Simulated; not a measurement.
# B8V6, PBE: a self-consistent calculation at fixed positions

Program: an electronic-structure code (development build), plane waves with its own PAW datasets. The cell is strained, with displaced atoms. It was generated, and needn't be a real material.

## Input

Lengths are in Å, energies in eV and positions fractional. Keys for the starting density, mixing and convergence are left out.

```yaml
crystal:
  lattice:
    - [-0.076486, -0.080426, 5.78989]
    - [2.905679, 0.037367, -0.038807]
    - [1.553231, 6.773381, -1.555625]
  atoms:
    - { symbol: B, position: [0.465036, 0.556287, 0.895896] }
    - { symbol: B, position: [0.971929, 0.575177, 0.890209] }
    - { symbol: B, position: [0.032446, 0.421483, 0.114107] }
    - { symbol: B, position: [0.538481, 0.427693, 0.120043] }
    - { symbol: V, position: [0.258465, 0.996404, 0.007818] }
    - { symbol: V, position: [0.751021, 0.990369, 0.999028] }
    - { symbol: V, position: [0.082752, 0.802398, 0.379497] }
    - { symbol: V, position: [0.590231, 0.811561, 0.370802] }
    - { symbol: V, position: [0.403187, 0.194303, 0.626949] }
    - { symbol: V, position: [0.912468, 0.172793, 0.637709] }
    - { symbol: B, position: [0.194349, 0.618619, 0.746037] }
    - { symbol: B, position: [0.689125, 0.627542, 0.74131] }
    - { symbol: B, position: [0.31348, 0.384366, 0.252235] }
    - { symbol: B, position: [0.809364, 0.387339, 0.250023] }
kpoints:
  mp_grid: { grid: [3, 6, 3], shift: [0.5, 0.5, 0.0] }
magnetization:
  spin_polarized: false
scf:
  occupations: { method: fermi_dirac }
  lower_state_search: "off"
hamiltonian:
  pseudopotentials: { kind: paw }
  xc: pbe
basis:
  ecutwfc: 420
```

## Result

- Free energy: -18730.6900 eV per cell, -1337.9064 eV per atom (its zero depends on the PAW datasets)
- Energy extrapolated to zero smearing: -18730.6009 eV per cell
- Valence electrons: 102
- k-points at the start of the run: 27
- Spin: not polarised

Electrons near each atom are the smooth valence density's integral over a sphere (radii in Å: B 1.15, V 1.40). The spheres may overlap, only waves up to 11 Å⁻¹ are summed, and the values aren't ionic charges.

| Atom | Electrons |
|---|---|
| B 1 | 3.92 |
| B 2 | 3.91 |
| B 3 | 3.93 |
| B 4 | 4.06 |
| V 5 | 13.45 |
| V 6 | 13.40 |
| V 7 | 12.83 |
| V 8 | 12.90 |
| V 9 | 12.87 |
| V 10 | 12.95 |
| B 11 | 3.52 |
| B 12 | 3.42 |
| B 13 | 3.52 |
| B 14 | 3.59 |

Long-wave Fourier components of the smooth valence density, as the integral over the cell of the density times exp(-iG·r), in electrons:

| h k l | d, Å | Re | Im |
|---|---|---|---|
| 0 0 1 | 6.731 | -1.41 | 0.00 |
| 1 0 0 | 5.627 | 0.01 | -0.10 |
| 1 0 -1 | 4.923 | -0.99 | -0.47 |
| 1 0 1 | 3.891 | -0.50 | 1.38 |
| 0 0 2 | 3.366 | 10.9 | -1.01 |
| 1 0 -2 | 3.243 | 1.06 | -1.25 |
| 0 1 1 | 2.853 | 20.6 | 0.48 |
| 2 0 -1 | 2.844 | -3.17 | 1.43 |
| 0 1 0 | 2.825 | 19.5 | 1.01 |
| 2 0 0 | 2.813 | -1.12 | 1.43 |
| 1 0 2 | 2.629 | -1.82 | -0.84 |
| 1 -1 -1 | 2.619 | -0.24 | -0.57 |
| 1 1 0 | 2.555 | -0.74 | 1.19 |
| 1 -1 0 | 2.495 | 1.35 | 0.21 |

This state isn't known to be the ground state.
